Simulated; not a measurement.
# CaF6Ti, a composed functional: a self-consistent calculation at fixed positions

Program: an electronic-structure code (development build), plane waves with its own PAW datasets. The cell is strained, with displaced atoms. It was generated, and needn't be a real material.

## Input

Lengths are in Å, energies in eV and positions fractional. Keys for the starting density, mixing and convergence are left out.

```yaml
crystal:
  lattice:
    - [2.968334, 1.703062, 4.825624]
    - [-2.969844, 1.67873, 4.835151]
    - [-2.990162, -5.123888, 0.018561]
  atoms:
    - { symbol: Ca, position: [0.977017, 0.515899, 0.524445] }
    - { symbol: F, position: [0.492952, 0.716306, 0.291443] }
    - { symbol: F, position: [0.957452, 0.220598, 0.752457] }
    - { symbol: F, position: [0.935832, 0.253269, 0.22579] }
    - { symbol: F, position: [0.488122, 0.306672, 0.72429] }
    - { symbol: F, position: [0.035627, 0.765175, 0.753535] }
    - { symbol: F, position: [0.067028, 0.726273, 0.271103] }
    - { symbol: Ti, position: [0.035755, 0.978537, 0.039023] }
kpoints:
  mp_grid: { grid: [3, 2, 2], shift: [0, 0, 0] }
magnetization:
  spin_polarized: false
scf:
  occupations: { method: fermi_dirac, width: 0.0197 }
hamiltonian:
  pseudopotentials: { kind: paw }
  xc:
    exchange: pbe
    correlation: pbe
    exx: { coeff: 0.358, omega: 0.261 }
total_charge: -2
basis:
  ecutwfc: 420
```

## Result

The hybrid ran on the mesh above. Its free energy and density were then corrected to a 4×4×4 mesh, by adding the change that a PBE run showed between the two meshes.

- Free energy: -9167.9121 eV per cell, -1145.9890 eV per atom (its zero depends on the PAW datasets)
- Valence electrons: 66
- k-points at the start of the run: 8
- Spin: not polarised

Electrons near each atom are the smooth valence density's integral over a sphere (radii in Å: Ca 1.40, F 0.96, Ti 1.40). The spheres may overlap, only waves up to 11 Å⁻¹ are summed, and the values aren't ionic charges.

| Atom | Electrons |
|---|---|
| Ca 1 | 8.84 |
| F 2 | 6.87 |
| F 3 | 6.84 |
| F 4 | 6.81 |
| F 5 | 6.79 |
| F 6 | 6.83 |
| F 7 | 6.84 |
| Ti 8 | 11.75 |

Long-wave Fourier components of the smooth valence density, as its integral over the cell times exp(-iG·r), in electrons:

| h k l | d, Å | Re | Im |
|---|---|---|---|
| 1 0 -1 | 4.847 | 5.66 | -1.74 |
| 1 1 0 | 4.835 | 14.5 | -0.58 |
| 0 0 1 | 4.829 | -0.61 | -0.84 |
| 0 1 0 | 4.825 | -1.02 | 2.20 |
| 0 1 1 | 4.212 | 28.2 | -3.20 |
| 1 0 0 | 4.181 | 26.8 | -1.59 |
| 1 1 -1 | 4.168 | 27.3 | 0.74 |
| 1 -1 -1 | 2.969 | 1.35 | -3.38 |
| 1 0 -2 | 2.966 | 0.57 | 5.75 |
| 1 1 1 | 2.965 | 1.15 | -3.07 |
| 1 2 0 | 2.959 | 1.75 | -3.14 |
| 2 1 -1 | 2.958 | 2.79 | 0.18 |
| 0 1 -1 | 2.945 | 2.96 | -0.70 |
| 1 -1 -2 | 2.539 | 6.67 | -1.63 |

This state isn't known to be the ground state.
